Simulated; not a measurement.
# La2Au2In2, r2SCAN: a self-consistent calculation at fixed positions

Program: an electronic-structure code (development build), plane waves with its own PAW datasets. The cell is a known structure type with other elements put in, then strained and with its atoms displaced. It was generated, and needn't be a real material.

## Input

Lengths are in Å, energies in eV and positions fractional. Keys for the starting density, mixing and convergence are left out.

```yaml
crystal:
  lattice:
    - [4.525788, 0.041565, 0.124629]
    - [-2.226897, 4.019579, -0.10959]
    - [0.227932, -0.099839, 8.462271]
  atoms:
    - { symbol: La, position: [0.963838, 0.038513, 0.020592] }
    - { symbol: La, position: [0.997084, 0.967425, 0.49888] }
    - { symbol: Au, position: [0.33429, 0.620115, 0.258794] }
    - { symbol: Au, position: [0.646934, 0.323851, 0.780773] }
    - { symbol: In, position: [0.282908, 0.656258, 0.790113] }
    - { symbol: In, position: [0.66407, 0.338337, 0.290148] }
kpoints:
  mp_grid: { grid: [5, 5, 2], shift: [0.0, 0.5, 0.0] }
magnetization:
  spin_polarized: false
scf:
  occupations: { method: fermi_dirac, width: 0.0309 }
  lower_state_search: "off"
hamiltonian:
  pseudopotentials: { kind: paw }
  xc: r2scan
basis:
  ecutwfc: 500
```

## Result

- Free energy: -50083.5516 eV per cell, -8347.2586 eV per atom (its zero depends on the PAW datasets)
- Energy extrapolated to zero smearing: -50083.5395 eV per cell
- Valence electrons: 86
- k-points at the start of the run: 26
- Spin: not polarised

Electrons near each atom are the smooth valence density's integral over a sphere (radii in Å: La 1.40, Au 1.40, In 1.40). The spheres may overlap, only waves up to 11 Å⁻¹ are summed, and the values aren't ionic charges.

| Atom | Electrons |
|---|---|
| La 1 | 8.17 |
| La 2 | 8.15 |
| Au 3 | 18.08 |
| Au 4 | 18.00 |
| In 5 | 11.72 |
| In 6 | 11.84 |

Long-wave Fourier components of the smooth valence density, as its integral over the cell times exp(-iG·r), in electrons:

| h k l | d, Å | Re | Im |
|---|---|---|---|
| 0 0 1 | 8.451 | 2.37 | -1.59 |
| 0 0 2 | 4.226 | -33.0 | 15.1 |
| 0 1 0 | 4.039 | -15.6 | -3.47 |
| 1 0 0 | 3.977 | -11.1 | -0.61 |
| 1 -1 0 | 3.913 | -9.41 | 1.02 |
| 0 1 -1 | 3.679 | -7.52 | -4.44 |
| 1 0 1 | 3.650 | -7.18 | 0.48 |
| 1 -1 1 | 3.634 | 9.78 | -1.78 |
| 0 1 1 | 3.610 | 5.95 | 1.57 |
| 1 0 -1 | 3.549 | 5.79 | -1.03 |
| 1 -1 -1 | 3.473 | -13.4 | 8.99 |
| 1 -1 2 | 2.960 | 25.8 | -6.76 |
| 0 1 -2 | 2.956 | 24.7 | 9.41 |
| 1 0 2 | 2.950 | 22.6 | -3.67 |

This state isn't known to be the ground state.
